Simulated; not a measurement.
# YbP2Ni2, PBE: a self-consistent calculation at fixed positions

Program: an electronic-structure code (development build), plane waves with its own PAW datasets. The cell matches entry 1538727 of the Crystallography Open Database, at 0.971 times its volume per atom.

## Input

Lengths are in Å, energies in eV and positions fractional. Keys for the starting density, mixing and convergence are left out.

```yaml
crystal:
  lattice:
    - [0.0, 3.795795, 0.0]
    - [3.795795, 0.0, 0.0]
    - [1.897897, 1.897897, -4.616882]
  atoms:
    - { symbol: Yb, position: [0.0, 0.0, 0.0] }
    - { symbol: P, position: [0.375, 0.375, 0.25] }
    - { symbol: P, position: [0.625, 0.625, 0.75] }
    - { symbol: Ni, position: [0.75, 0.25, 0.5] }
    - { symbol: Ni, position: [0.25, 0.75, 0.5] }
kpoints:
  mp_grid: { grid: [5, 5, 4], shift: [0.5, 0.5, 0.5] }
magnetization:
  spin_polarized: false
scf:
  occupations: { method: fermi_dirac }
  lower_state_search: "off"
hamiltonian:
  pseudopotentials: { kind: paw }
  xc: pbe
basis:
  ecutwfc: 420
```

## Result

- Free energy: -26990.5099 eV per cell, -5398.1020 eV per atom (its zero depends on the PAW datasets)
- Energy extrapolated to zero smearing: -26990.4501 eV per cell
- Valence electrons: 70
- k-points at the start of the run: 30
- Spin: not polarised

Electrons near each atom are the smooth valence density's integral over a sphere (radii in Å: Yb 1.40, P 1.39, Ni 1.38). The spheres may overlap, only waves up to 11 Å⁻¹ are summed, and the values aren't ionic charges.

| Atom | Electrons |
|---|---|
| Yb 1 | 22.26 |
| P 2 | 5.27 |
| P 3 | 5.27 |
| Ni 4 | 18.40 |
| Ni 5 | 18.40 |

Long-wave Fourier components of the smooth valence density, as its integral over the cell times exp(-iG·r), in electrons:

| h k l | d, Å | Re | Im |
|---|---|---|---|
| 0 0 1 | 4.617 | -11.7 | 0.00 |
| 1 0 1 | 3.511 | 14.6 | 0.00 |
| 0 1 1 | 3.511 | 14.6 | 0.00 |
| 0 1 0 | 3.511 | 14.6 | 0.00 |
| 1 0 0 | 3.511 | 14.6 | 0.00 |
| 1 1 1 | 2.684 | -7.82 | 0.00 |
| 1 -1 0 | 2.684 | -7.81 | 0.00 |
| 1 0 2 | 2.391 | 15.3 | 0.00 |
| 0 1 2 | 2.391 | 15.3 | 0.00 |
| 0 1 -1 | 2.391 | 15.3 | 0.00 |
| 1 0 -1 | 2.391 | 15.3 | 0.00 |
| 1 1 2 | 2.320 | 37.1 | 0.00 |
| 1 1 0 | 2.320 | 37.1 | 0.00 |
| 1 -1 1 | 2.320 | 37.1 | 0.00 |

This state isn't known to be the ground state.
